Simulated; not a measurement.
# DyO5, r2SCAN: a self-consistent calculation at fixed positions

Program: an electronic-structure code (development build), plane waves with its own PAW datasets. The system is an isolated atom, molecule or cluster in a periodic box.

## Input

Lengths are in Å, energies in eV and positions fractional. Keys for the starting density, mixing and convergence are left out.

```yaml
crystal:
  lattice:
    - [15.45906, 0.0, 0.0]
    - [0.0, 13.297196, 0.0]
    - [0.0, 0.0, 15.490947]
  atoms:
    - { symbol: Dy, position: [0.500216867, 0.5754781, 0.499971328], spin: 5 }
    - { symbol: O, position: [0.507882239, 0.412416543, 0.494289166] }
    - { symbol: O, position: [0.354742367, 0.566879533, 0.509841161] }
    - { symbol: O, position: [0.490457574, 0.579614332, 0.354012149] }
    - { symbol: O, position: [0.645257633, 0.587583457, 0.493264184] }
    - { symbol: O, position: [0.510263411, 0.573342204, 0.645987851] }
kpoints:
  mp_grid: { grid: [1, 1, 1], shift: [0.0, 0.0, 0.0] }
magnetization:
  spin_polarized: true
scf:
  occupations: { method: gaussian, width: 0.0406 }
hamiltonian:
  pseudopotentials: { kind: paw }
  xc: r2scan
total_charge: 1
basis:
  ecutwfc: 500
```

## Result

- Free energy: -13436.7970 eV per cell, -2239.4662 eV per atom (its zero depends on the PAW datasets)
- Energy extrapolated to zero smearing: -13436.7970 eV per cell
- Valence electrons: 49
- k-points at the start of the run: 1
- Spin: collinear
- Total spin moment of the cell: about 13.0 μB

Electrons near each atom are the smooth valence density's integral over a sphere (radii in Å: Dy 1.40, O 0.95). The spheres may overlap, only waves up to 11 Å⁻¹ are summed, and the values aren't ionic charges. The spin moments are the program's own, from other spheres that don't overlap.

| Atom | Electrons | Spin moment, μB |
|---|---|---|
| Dy 1 | 17.82 | 5.01 |
| O 2 | 5.21 | 1.36 |
| O 3 | 5.20 | 1.41 |
| O 4 | 5.16 | 1.51 |
| O 5 | 5.18 | 1.46 |
| O 6 | 5.15 | 1.54 |

Long-wave Fourier components of the smooth valence density, as its integral over the cell times exp(-iG·r), in electrons:

| h k l | d, Å | Re | Im |
|---|---|---|---|
| 0 0 1 | 15.491 | -43.6 | -0.12 |
| 1 0 0 | 15.459 | -43.6 | 0.32 |
| 0 1 0 | 13.297 | -42.4 | 16.2 |
| 1 0 1 | 10.943 | 38.2 | -0.14 |
| 1 0 -1 | 10.943 | 38.4 | -0.47 |
| 0 1 1 | 10.090 | 37.8 | -13.8 |
| 0 1 -1 | 10.090 | 37.7 | -13.8 |
| 1 1 0 | 10.081 | 37.3 | -13.8 |
| 1 -1 0 | 10.081 | 38.1 | 13.8 |
| 1 1 1 | 8.449 | -32.8 | 11.4 |
| 1 1 -1 | 8.449 | -32.8 | 11.6 |
| 1 -1 1 | 8.449 | -33.4 | -11.5 |
| 1 -1 -1 | 8.449 | -33.7 | -11.5 |
| 0 0 2 | 7.745 | 31.7 | 0.21 |

This state isn't known to be the ground state.
